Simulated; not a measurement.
# Ni2Si2Yb, a composed functional: a self-consistent calculation at fixed positions

Program: an electronic-structure code (development build), plane waves with its own PAW datasets. The cell is a known structure type with other elements put in, at an estimated volume. It was generated, and needn't be a real material.

## Input

Lengths are in Å, energies in eV and positions fractional. Keys for the starting density, mixing and convergence are left out.

```yaml
crystal:
  lattice:
    - [0.0, 3.94498762, 0.0]
    - [3.94498762, 0.0, 0.0]
    - [1.97249381, 1.97249381, -4.79566997]
  atoms:
    - { symbol: Ni, position: [0.75, 0.25, 0.5], spin: 2.0 }
    - { symbol: Ni, position: [0.25, 0.75, 0.5], spin: -2.0 }
    - { symbol: Si, position: [0.375, 0.375, 0.25] }
    - { symbol: Si, position: [0.625, 0.625, 0.75] }
    - { symbol: Yb, position: [0.0, 0.0, 0.0], spin: 1.0 }
kpoints:
  mp_grid: { grid: [5, 5, 4], shift: [0, 0, 0] }
magnetization:
  spin_polarized: true
scf:
  occupations: { method: gaussian, width: 0.0455 }
hamiltonian:
  pseudopotentials: { kind: paw }
  xc: { exchange: pbe, correlation: pbe, exx: { coeff: 0.12 } }
basis:
  ecutwfc: 420
```

## Result

- Free energy: -26746.4838 eV per cell, -5349.2968 eV per atom (its zero depends on the PAW datasets)
- Energy extrapolated to zero smearing: -26746.4836 eV per cell
- Valence electrons: 68
- k-points at the start of the run: 33
- Spin: collinear
- Total spin moment of the cell: about 0.3 μB

Electrons near each atom are the smooth valence density's integral over a sphere (radii in Å: Ni 1.38, Si 1.40, Yb 1.40). The spheres may overlap, only waves up to 11 Å⁻¹ are summed, and the values aren't ionic charges. The spin moments are the program's own, from other spheres that don't overlap.

| Atom | Electrons | Spin moment, μB |
|---|---|---|
| Ni 1 | 18.02 | 0.11 |
| Ni 2 | 18.02 | 0.11 |
| Si 3 | 3.73 | 0.01 |
| Si 4 | 3.73 | 0.01 |
| Yb 5 | 22.16 | 0.02 |

Long-wave Fourier components of the smooth valence density, as its integral over the cell times exp(-iG·r), in electrons:

| h k l | d, Å | Re | Im |
|---|---|---|---|
| 0 0 1 | 4.796 | -11.8 | 0.00 |
| 0 1 0 | 3.648 | 15.8 | 0.00 |
| 0 1 1 | 3.648 | 15.8 | 0.00 |
| 1 0 0 | 3.648 | 15.8 | 0.00 |
| 1 0 1 | 3.648 | 15.8 | 0.00 |
| 1 1 1 | 2.789 | -8.90 | 0.00 |
| 1 -1 0 | 2.789 | -8.90 | 0.00 |
| 0 1 -1 | 2.484 | 15.2 | 0.00 |
| 1 0 -1 | 2.484 | 15.2 | 0.00 |
| 0 1 2 | 2.484 | 15.2 | 0.00 |
| 1 0 2 | 2.484 | 15.2 | 0.00 |
| 1 1 0 | 2.411 | 38.2 | 0.00 |
| 1 1 2 | 2.411 | 38.2 | 0.00 |
| 1 -1 1 | 2.411 | 38.2 | 0.00 |

This state isn't known to be the ground state.
